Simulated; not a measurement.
# Pu2SO2, a composed functional: a self-consistent calculation at fixed positions

Program: an electronic-structure code (development build), plane waves with its own PAW datasets. The cell matches entry 2310990 of the Crystallography Open Database, at 1.043 times its volume per atom.

## Input

Lengths are in Å, energies in eV and positions fractional. Keys for the starting density, mixing and convergence are left out.

```yaml
crystal:
  lattice:
    - [1.991213, 3.44888, 0.0]
    - [-1.991213, 3.44888, 0.0]
    - [0.0, 0.0, 6.884821]
  atoms:
    - { symbol: Pu, position: [0.3333, 0.3334, 0.29] }
    - { symbol: Pu, position: [0.6667, 0.6666, 0.71] }
    - { symbol: S, position: [0.0, 0.0, 0.0] }
    - { symbol: O, position: [0.3333, 0.3334, 0.64] }
    - { symbol: O, position: [0.6667, 0.6666, 0.36] }
kpoints:
  mp_grid: { grid: [5, 5, 3], shift: [0.0, 0.0, 0.5] }
magnetization:
  spin_polarized: false
scf:
  occupations: { method: fermi_dirac }
  lower_state_search: "off"
hamiltonian:
  pseudopotentials: { kind: paw }
  xc: { exchange: { pbe: 0.84, rpbe: 0.16 }, correlation: lyp }
basis:
  ecutwfc: 420
```

## Result

- Free energy: -32153.6263 eV per cell, -6430.7253 eV per atom (its zero depends on the PAW datasets)
- Energy extrapolated to zero smearing: -32153.1734 eV per cell
- Valence electrons: 50
- k-points at the start of the run: 24
- Spin: not polarised

Electrons near each atom are the smooth valence density's integral over a sphere (radii in Å: Pu 1.40, S 1.32, O 0.95). The spheres may overlap, only waves up to 11 Å⁻¹ are summed, and the values aren't ionic charges.

| Atom | Electrons |
|---|---|
| Pu 1 | 13.20 |
| Pu 2 | 13.20 |
| S 3 | 5.34 |
| O 4 | 5.69 |
| O 5 | 5.69 |

Long-wave Fourier components of the smooth valence density, as the integral over the cell of the density times exp(-iG·r), in electrons:

| h k l | d, Å | Re | Im |
|---|---|---|---|
| 0 0 1 | 6.885 | -8.75 | 0.00 |
| 0 1 0 | 3.449 | -10.3 | 0.00 |
| 1 0 0 | 3.449 | -10.3 | 0.00 |
| 1 1 0 | 3.449 | -10.3 | 0.00 |
| 0 0 2 | 3.442 | -13.8 | 0.00 |
| 0 1 1 | 3.084 | 0.91 | 0.00 |
| 0 1 -1 | 3.084 | 14.5 | 0.00 |
| 1 0 1 | 3.084 | 0.90 | 0.00 |
| 1 0 -1 | 3.084 | 14.4 | 0.00 |
| 1 1 1 | 3.084 | 14.4 | 0.00 |
| 1 1 -1 | 3.084 | 0.90 | 0.00 |
| 0 1 2 | 2.436 | 5.14 | 0.00 |
| 0 1 -2 | 2.436 | 9.05 | 0.00 |
| 1 0 2 | 2.436 | 5.13 | 0.00 |

This state isn't known to be the ground state.
